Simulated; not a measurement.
# Mg2Sb2Eu, r2SCAN +U: a self-consistent calculation at fixed positions

Program: an electronic-structure code (development build), plane waves with its own PAW datasets. The cell is strained, with displaced atoms. It was generated, and needn't be a real material.

## Input

Lengths are in Å, energies in eV and positions fractional. Keys for the starting density, mixing and convergence are left out.

```yaml
crystal:
  lattice:
    - [4.517622, 0.033471, 0.017133]
    - [-2.229825, 4.081923, 0.029175]
    - [0.028186, 0.071697, 7.548008]
  atoms:
    - { symbol: Mg, position: [0.328895, 0.676551, 0.61204] }
    - { symbol: Mg, position: [0.642442, 0.294883, 0.371448] }
    - { symbol: Sb, position: [0.628865, 0.235507, 0.755677] }
    - { symbol: Sb, position: [0.399968, 0.762804, 0.181212] }
    - { symbol: Eu, position: [0.045696, 0.027727, 0.003168] }
kpoints:
  mp_grid: { grid: [5, 5, 3], shift: [0.0, 0.5, 0.0] }
magnetization:
  spin_polarized: true
scf:
  occupations: { method: methfessel_paxton, width: 0.0181 }
hamiltonian:
  pseudopotentials: { kind: paw }
  xc: r2scan
  hubbard:
    projectors: all-electron-ortho-atomic
    sites: [{ species: Eu, l: f, u_eff: 6.76 }]
basis:
  ecutwfc: 500
```

## Result

- Free energy: -25633.4815 eV per cell, -5126.6963 eV per atom (its zero depends on the PAW datasets)
- Energy extrapolated to zero smearing: -25633.4815 eV per cell
- Valence electrons: 67
- k-points at the start of the run: 38
- Spin: collinear
- Total spin moment of the cell: about 7.0 μB

Electrons near each atom are the smooth valence density's integral over a sphere (radii in Å: Mg 1.40, Sb 1.40, Eu 1.40). The spheres may overlap, only waves up to 11 Å⁻¹ are summed, and the values aren't ionic charges. The spin moments are the program's own, from other spheres that don't overlap.

| Atom | Electrons | Spin moment, μB |
|---|---|---|
| Mg 1 | 8.88 | -0.01 |
| Mg 2 | 8.86 | -0.01 |
| Sb 3 | 13.34 | -0.02 |
| Sb 4 | 13.39 | -0.02 |
| Eu 5 | 15.02 | 6.87 |

Eigenvalues of the Hubbard occupation matrices (spin up; spin down):

- Eu 5 4f: 0.99 0.99 0.99 0.99 0.99 1.00 1.00; 0.00 0.00 0.00 0.00 0.00 0.00 0.00

Long-wave Fourier components of the smooth valence density, as its integral over the cell times exp(-iG·r), in electrons:

| h k l | d, Å | Re | Im |
|---|---|---|---|
| 0 0 1 | 7.547 | 8.03 | 0.25 |
| 0 1 0 | 4.098 | 8.22 | -2.63 |
| 1 0 0 | 3.980 | -13.6 | -2.68 |
| 1 -1 0 | 3.932 | -12.8 | 0.15 |
| 0 0 2 | 3.773 | -5.02 | -7.75 |
| 0 1 1 | 3.630 | 25.6 | 1.15 |
| 0 1 -1 | 3.573 | 5.58 | 2.54 |
| 1 0 1 | 3.543 | 8.75 | -3.10 |
| 1 0 -1 | 3.498 | 17.1 | -5.71 |
| 1 -1 -1 | 3.491 | 9.52 | 3.11 |
| 1 -1 1 | 3.484 | 18.9 | -0.52 |
| 0 1 2 | 2.802 | 27.0 | 2.82 |
| 1 0 2 | 2.760 | 3.05 | -3.31 |
| 0 1 -2 | 2.750 | -12.0 | 2.26 |

This state isn't known to be the ground state.
